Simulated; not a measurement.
# N8, ωPBEh: a self-consistent calculation at fixed positions

Program: an electronic-structure code (development build), plane waves with its own PAW datasets. The cell is strained, with displaced atoms. It was generated, and needn't be a real material.

## Input

Lengths are in Å, energies in eV and positions fractional. Keys for the starting density, mixing and convergence are left out.

```yaml
crystal:
  lattice:
    - [5.60745201, -0.00411617, 0.06870626]
    - [-0.00411617, 5.52205977, 0.06497254]
    - [0.06870626, 0.06497254, 5.57997768]
  atoms:
    - { symbol: "N", position: [0.06075113, 0.05779114, 0.05883257] }
    - { symbol: "N", position: [0.45031184, 0.94433922, 0.55091231] }
    - { symbol: "N", position: [0.55858424, 0.44708119, 0.95073586] }
    - { symbol: "N", position: [0.94734266, 0.55318662, 0.43795258] }
    - { symbol: "N", position: [0.94436655, 0.94667353, 0.94763102] }
    - { symbol: "N", position: [0.5588073, 0.05511934, 0.44693074] }
    - { symbol: "N", position: [0.4466718, 0.55656962, 0.05888524] }
    - { symbol: "N", position: [0.04854609, 0.44299212, 0.55918951] }
kpoints:
  mp_grid: { grid: [2, 2, 2], shift: [0, 0, 0] }
magnetization:
  spin_polarized: false
scf:
  occupations: { method: methfessel_paxton, width: 0.1586 }
hamiltonian:
  pseudopotentials: { kind: paw }
  xc: wpbeh
basis:
  ecutwfc: 420
```

## Result

The hybrid ran on the mesh above. Its free energy and density were then corrected to a 3×3×3 mesh, by adding the change that a PBE run showed between the two meshes.

- Free energy: -3071.9306 eV per cell, -383.9913 eV per atom (its zero depends on the PAW datasets)
- Valence electrons: 40
- k-points at the start of the run: 8
- Spin: not polarised

Electrons near each atom are the smooth valence density's integral over a sphere (radii in Å: N 1.02). The spheres may overlap, only waves up to 11 Å⁻¹ are summed, and the values aren't ionic charges.

| Atom | Electrons |
|---|---|
| N 1 | 5.51 |
| N 2 | 5.85 |
| N 3 | 5.69 |
| N 4 | 5.64 |
| N 5 | 5.51 |
| N 6 | 5.85 |
| N 7 | 5.69 |
| N 8 | 5.64 |

Long-wave Fourier components of the smooth valence density, as its integral over the cell times exp(-iG·r), in electrons:

| h k l | d, Å | Re | Im |
|---|---|---|---|
| 1 0 0 | 5.606 | 0.01 | 0.35 |
| 0 0 1 | 5.578 | 0.05 | -0.54 |
| 0 1 0 | 5.521 | -0.02 | -0.10 |
| 1 0 1 | 4.003 | -0.06 | -0.14 |
| 0 1 1 | 3.971 | -0.11 | 0.14 |
| 1 -1 0 | 3.937 | -0.21 | 0.18 |
| 1 1 0 | 3.930 | -0.13 | -0.42 |
| 1 0 -1 | 3.906 | 0.12 | -0.29 |
| 0 1 -1 | 3.879 | -0.30 | -0.05 |
| 1 1 1 | 3.265 | 22.7 | -0.45 |
| 1 -1 1 | 3.217 | 22.6 | -0.49 |
| 1 -1 -1 | 3.216 | 22.9 | -0.09 |
| 1 1 -1 | 3.163 | 22.3 | -0.06 |
| 2 0 0 | 2.803 | 18.6 | -0.44 |

This state isn't known to be the ground state.
